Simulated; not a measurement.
# SrF6Cr, r2SCAN +U: a self-consistent calculation at fixed positions

Program: an electronic-structure code (development build), plane waves with its own PAW datasets. The cell matches entry 1525279 of the Crystallography Open Database, at 1.011 times its volume per atom.

## Input

Lengths are in Å, energies in eV and positions fractional. Keys for the starting density, mixing and convergence are left out.

```yaml
crystal:
  lattice:
    - [3.56801455, 2.05999262, 2.29636794]
    - [-3.56801455, 2.05999262, 2.29636794]
    - [0.0, -4.11998524, 2.29636794]
  atoms:
    - { symbol: Sr, position: [0.5, 0.5, 0.5] }
    - { symbol: F, position: [0.263, 0.888, 0.263] }
    - { symbol: F, position: [0.263, 0.263, 0.888] }
    - { symbol: F, position: [0.888, 0.263, 0.263] }
    - { symbol: F, position: [0.737, 0.112, 0.737] }
    - { symbol: F, position: [0.112, 0.737, 0.737] }
    - { symbol: F, position: [0.737, 0.737, 0.112] }
    - { symbol: Cr, position: [0.0, 0.0, 0.0] }
kpoints:
  mp_grid: { grid: [4, 4, 4], shift: [0.5, 0.5, 0.5] }
magnetization:
  spin_polarized: true
scf:
  occupations: { method: gaussian, width: 0.041 }
hamiltonian:
  pseudopotentials: { kind: paw }
  xc: r2scan
  hubbard:
    projectors: all-electron-ortho-atomic
    sites: [{ species: Cr, l: d, u: 3.41, j: 0.69 }]
basis:
  ecutwfc: 500
```

## Result

- Free energy: -11803.4041 eV per cell, -1475.4255 eV per atom (its zero depends on the PAW datasets)
- Energy extrapolated to zero smearing: -11803.4041 eV per cell
- Valence electrons: 66
- k-points at the start of the run: 32 (the crystal's symmetry wasn't imposed)
- Spin: collinear
- Total spin moment of the cell: about 2.0 μB

Electrons near each atom are the smooth valence density's integral over a sphere (radii in Å: Sr 1.40, F 0.96, Cr 1.40). The spheres may overlap, only waves up to 11 Å⁻¹ are summed, and the values aren't ionic charges. The spin moments are the program's own, from other spheres that don't overlap.

| Atom | Electrons | Spin moment, μB |
|---|---|---|
| Sr 1 | 7.91 | 0.00 |
| F 2 | 6.76 | 0.00 |
| F 3 | 6.76 | 0.00 |
| F 4 | 6.77 | 0.02 |
| F 5 | 6.76 | 0.00 |
| F 6 | 6.77 | 0.02 |
| F 7 | 6.76 | 0.00 |
| Cr 8 | 15.36 | 1.60 |

Eigenvalues of the Hubbard occupation matrices (spin up; spin down):

- Cr 8 3d: 0.27 0.31 0.33 0.96 0.97; 0.13 0.13 0.20 0.29 0.30

Long-wave Fourier components of the smooth valence density, as its integral over the cell times exp(-iG·r), in electrons:

| h k l | d, Å | Re | Im |
|---|---|---|---|
| 1 0 0 | 4.600 | 12.1 | 0.00 |
| 0 1 0 | 4.600 | 12.1 | 0.00 |
| 0 0 1 | 4.600 | 12.1 | 0.00 |
| 1 -1 0 | 3.568 | 10.5 | 0.00 |
| 1 0 -1 | 3.568 | 10.5 | 0.00 |
| 0 1 -1 | 3.568 | 10.5 | 0.00 |
| 0 1 1 | 3.009 | 15.6 | 0.00 |
| 1 0 1 | 3.009 | 15.7 | 0.00 |
| 1 1 0 | 3.009 | 15.7 | 0.00 |
| 1 -1 1 | 2.819 | 13.7 | 0.00 |
| 1 -1 -1 | 2.819 | 13.7 | 0.00 |
| 1 1 -1 | 2.819 | 13.7 | 0.00 |
| 2 0 0 | 2.300 | -5.93 | 0.00 |
| 0 2 0 | 2.300 | -6.01 | 0.00 |

This state isn't known to be the ground state.
